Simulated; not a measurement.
# Hf2Ni, HSE06: a self-consistent calculation at fixed positions

Program: an electronic-structure code (development build), plane waves with its own PAW datasets. The cell is a known structure type with other elements put in, at an estimated volume. It was generated, and needn't be a real material.

## Input

Lengths are in Å, energies in eV and positions fractional. Keys for the starting density, mixing and convergence are left out.

```yaml
crystal:
  lattice:
    - [0.0, 3.102262, 0.0]
    - [3.102262, 0.0, 0.0]
    - [1.551131, 1.551131, -5.448559]
  atoms:
    - { symbol: Hf, position: [0.34, 0.34, 0.32], spin: 0.0 }
    - { symbol: Hf, position: [0.66, 0.66, 0.68], spin: 0.0 }
    - { symbol: Ni, position: [0.0, 0.0, 0.0], spin: 2.0 }
kpoints:
  mp_grid: { grid: [6, 6, 4], shift: [0, 0, 0] }
magnetization:
  spin_polarized: true
scf:
  occupations: { method: fermi_dirac, width: 0.1238 }
hamiltonian:
  pseudopotentials: { kind: paw }
  xc: hse06
basis:
  ecutwfc: 420
```

## Result

- Free energy: -37281.6489 eV per cell, -12427.2163 eV per atom (its zero depends on the PAW datasets)
- Energy extrapolated to zero smearing: -37281.6243 eV per cell
- Valence electrons: 70
- k-points at the start of the run: 47
- Spin: collinear
- Total spin moment of the cell: about 0.8 μB

Electrons near each atom are the smooth valence density's integral over a sphere (radii in Å: Hf 1.40, Ni 1.38). The spheres may overlap, only waves up to 11 Å⁻¹ are summed, and the values aren't ionic charges. The spin moments are the program's own, from other spheres that don't overlap.

| Atom | Electrons | Spin moment, μB |
|---|---|---|
| Hf 1 | 24.10 | 0.00 |
| Hf 2 | 24.10 | 0.00 |
| Ni 3 | 17.69 | 0.84 |

Long-wave Fourier components of the smooth valence density, as the integral over the cell of the density times exp(-iG·r), in electrons:

| h k l | d, Å | Re | Im |
|---|---|---|---|
| 0 0 1 | 5.449 | -2.94 | 0.00 |
| 0 1 0 | 2.984 | -4.93 | 0.00 |
| 0 1 1 | 2.984 | -4.93 | 0.00 |
| 1 0 0 | 2.984 | -4.93 | 0.00 |
| 1 0 1 | 2.984 | -4.93 | 0.00 |
| 0 0 2 | 2.724 | -7.56 | 0.00 |
| 0 1 2 | 2.359 | 40.3 | 0.00 |
| 0 1 -1 | 2.359 | 40.3 | 0.00 |
| 1 0 2 | 2.359 | 40.3 | 0.00 |
| 1 0 -1 | 2.359 | 40.3 | 0.00 |
| 1 1 1 | 2.194 | 38.0 | 0.00 |
| 1 -1 0 | 2.194 | 38.0 | 0.00 |
| 1 1 0 | 2.035 | 0.13 | 0.00 |
| 1 1 2 | 2.035 | 0.13 | 0.00 |

This state isn't known to be the ground state.
